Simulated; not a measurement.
# Os2B2O6, PBE: a self-consistent calculation at fixed positions

Program: an electronic-structure code (development build), plane waves with its own PAW datasets. The cell is a known structure type with other elements put in, at an estimated volume. It was generated, and needn't be a real material.

## Input

Lengths are in Å, energies in eV and positions fractional. Keys for the starting density, mixing and convergence are left out.

```yaml
crystal:
  lattice:
    - [4.668167, 0.0, 0.0]
    - [-2.334084, 4.042755, 0.0]
    - [0.0, -2.695167, 4.873362]
  atoms:
    - { symbol: Os, position: [0.0, 0.0, 0.0] }
    - { symbol: Os, position: [0.5, 0.0, 0.5] }
    - { symbol: B, position: [0.25, 0.5, 0.75] }
    - { symbol: B, position: [0.75, 0.5, 0.25] }
    - { symbol: O, position: [0.54838, 0.5, 0.75] }
    - { symbol: O, position: [0.25, 0.79838, 0.75] }
    - { symbol: O, position: [0.95162, 0.20162, 0.75] }
    - { symbol: O, position: [0.45162, 0.5, 0.25] }
    - { symbol: O, position: [0.75, 0.20162, 0.25] }
    - { symbol: O, position: [0.04838, 0.79838, 0.25] }
kpoints:
  mp_grid: { grid: [5, 5, 4], shift: [0.0, 0.0, 0.0] }
magnetization:
  spin_polarized: false
scf:
  occupations: { method: fermi_dirac }
  lower_state_search: "off"
hamiltonian:
  pseudopotentials: { kind: paw }
  xc: pbe
basis:
  ecutwfc: 420
```

## Result

- Free energy: -26483.6208 eV per cell, -2648.3621 eV per atom (its zero depends on the PAW datasets)
- Energy extrapolated to zero smearing: -26483.5242 eV per cell
- Valence electrons: 74
- k-points at the start of the run: 33
- Spin: not polarised

Electrons near each atom are the smooth valence density's integral over a sphere (radii in Å: Os 1.40, B 1.15, O 0.95). The spheres may overlap, only waves up to 11 Å⁻¹ are summed, and the values aren't ionic charges.

| Atom | Electrons |
|---|---|
| Os 1 | 15.20 |
| Os 2 | 15.20 |
| B 3 | 5.11 |
| B 4 | 5.11 |
| O 5 | 5.92 |
| O 6 | 5.92 |
| O 7 | 5.92 |
| O 8 | 5.92 |
| O 9 | 5.92 |
| O 10 | 5.92 |

Long-wave Fourier components of the smooth valence density, as its integral over the cell times exp(-iG·r), in electrons:

| h k l | d, Å | Re | Im |
|---|---|---|---|
| 0 1 0 | 3.538 | 14.0 | 0.00 |
| 1 0 -1 | 3.538 | 14.0 | 0.00 |
| 1 -1 1 | 3.538 | 14.0 | 0.00 |
| 0 1 -2 | 2.711 | 21.6 | 0.00 |
| 1 0 1 | 2.711 | 21.6 | 0.00 |
| 1 -1 -1 | 2.711 | 21.6 | 0.00 |
| 0 0 2 | 2.437 | -10.1 | 0.00 |
| 1 1 -1 | 2.334 | 4.36 | 0.00 |
| 1 -2 1 | 2.334 | 4.36 | 0.00 |
| 2 -1 0 | 2.334 | 4.36 | 0.00 |
| 1 -2 0 | 2.105 | -15.9 | 0.00 |
| 2 -1 -1 | 2.105 | 15.9 | 0.00 |
| 1 1 0 | 2.105 | 15.9 | 0.00 |
| 1 1 -2 | 2.105 | -15.9 | 0.00 |

This state isn't known to be the ground state.
